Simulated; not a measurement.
# Pb2In4O8B, PBE: a self-consistent calculation at fixed positions

Program: an electronic-structure code (development build), plane waves with its own PAW datasets. The cell is a crystal's, with a point defect. It was generated, and needn't be a real material.

## Input

Lengths are in Å, energies in eV and positions fractional. Keys for the starting density, mixing and convergence are left out.

```yaml
crystal:
  lattice:
    - [-9.233614, -0.048135, -0.00808]
    - [0.004919, -0.020403, 5.785174]
    - [0.02891, 4.857836, 2.874169]
  atoms:
    - { symbol: Pb, position: [0.731475, 0.94335, 0.083207] }
    - { symbol: Pb, position: [0.225731, 0.069091, 0.957096] }
    - { symbol: In, position: [0.947466, 0.254661, 0.365466] }
    - { symbol: In, position: [0.069642, 0.642885, 0.653991] }
    - { symbol: In, position: [0.547936, 0.260528, 0.351055] }
    - { symbol: In, position: [0.43759, 0.631071, 0.657183] }
    - { symbol: O, position: [0.949243, 0.616943, 0.351908] }
    - { symbol: O, position: [0.072737, 0.027345, 0.621992] }
    - { symbol: O, position: [0.58169, 0.645532, 0.381329] }
    - { symbol: O, position: [0.442934, 0.013045, 0.612102] }
    - { symbol: O, position: [0.002615, 0.331434, 0.008953] }
    - { symbol: O, position: [0.494276, 0.304999, 0.001572] }
    - { symbol: O, position: [0.743668, 0.107303, 0.405937] }
    - { symbol: O, position: [0.240659, 0.474876, 0.628414] }
    - { symbol: B, position: [0.741408, 0.560832, 0.867158] }
kpoints:
  mp_grid: { grid: [2, 4, 4], shift: [0.5, 0.0, 0.5] }
magnetization:
  spin_polarized: false
scf:
  occupations: { method: fermi_dirac }
  lower_state_search: "off"
hamiltonian:
  pseudopotentials: { kind: paw }
  xc: pbe
basis:
  ecutwfc: 420
```

## Result

- Free energy: -50888.1779 eV per cell, -3392.5452 eV per atom (its zero depends on the PAW datasets)
- Energy extrapolated to zero smearing: -50888.1151 eV per cell
- Valence electrons: 131
- k-points at the start of the run: 16
- Spin: not polarised

Electrons near each atom are the smooth valence density's integral over a sphere (radii in Å: Pb 1.40, In 1.40, O 0.95, B 1.15). The spheres may overlap, only waves up to 11 Å⁻¹ are summed, and the values aren't ionic charges.

| Atom | Electrons |
|---|---|
| Pb 1 | 11.87 |
| Pb 2 | 11.88 |
| In 3 | 12.46 |
| In 4 | 11.98 |
| In 5 | 12.51 |
| In 6 | 11.88 |
| O 7 | 5.61 |
| O 8 | 5.76 |
| O 9 | 5.63 |
| O 10 | 5.79 |
| O 11 | 5.72 |
| O 12 | 5.72 |
| O 13 | 5.69 |
| O 14 | 5.78 |
| B 15 | 1.95 |

Long-wave Fourier components of the smooth valence density, as its integral over the cell times exp(-iG·r), in electrons:

| h k l | d, Å | Re | Im |
|---|---|---|---|
| 1 0 0 | 9.233 | 0.36 | 0.43 |
| 0 1 0 | 4.989 | 1.29 | -12.5 |
| 0 1 1 | 4.957 | -3.66 | -14.6 |
| 0 0 1 | 4.868 | -16.1 | -0.10 |
| 2 0 0 | 4.617 | 22.1 | -8.76 |
| 1 1 0 | 4.397 | 0.80 | 4.82 |
| 1 -1 0 | 4.382 | -3.25 | 6.68 |
| 1 -1 -1 | 4.380 | 12.2 | -9.51 |
| 1 1 1 | 4.355 | -10.1 | -3.51 |
| 1 0 -1 | 4.325 | -29.3 | -0.24 |
| 1 0 1 | 4.287 | 30.1 | 0.63 |
| 2 1 0 | 3.395 | -20.7 | -9.74 |
| 2 -1 -1 | 3.390 | -26.7 | -5.76 |
| 2 -1 0 | 3.382 | -23.9 | 2.32 |

This state isn't known to be the ground state.
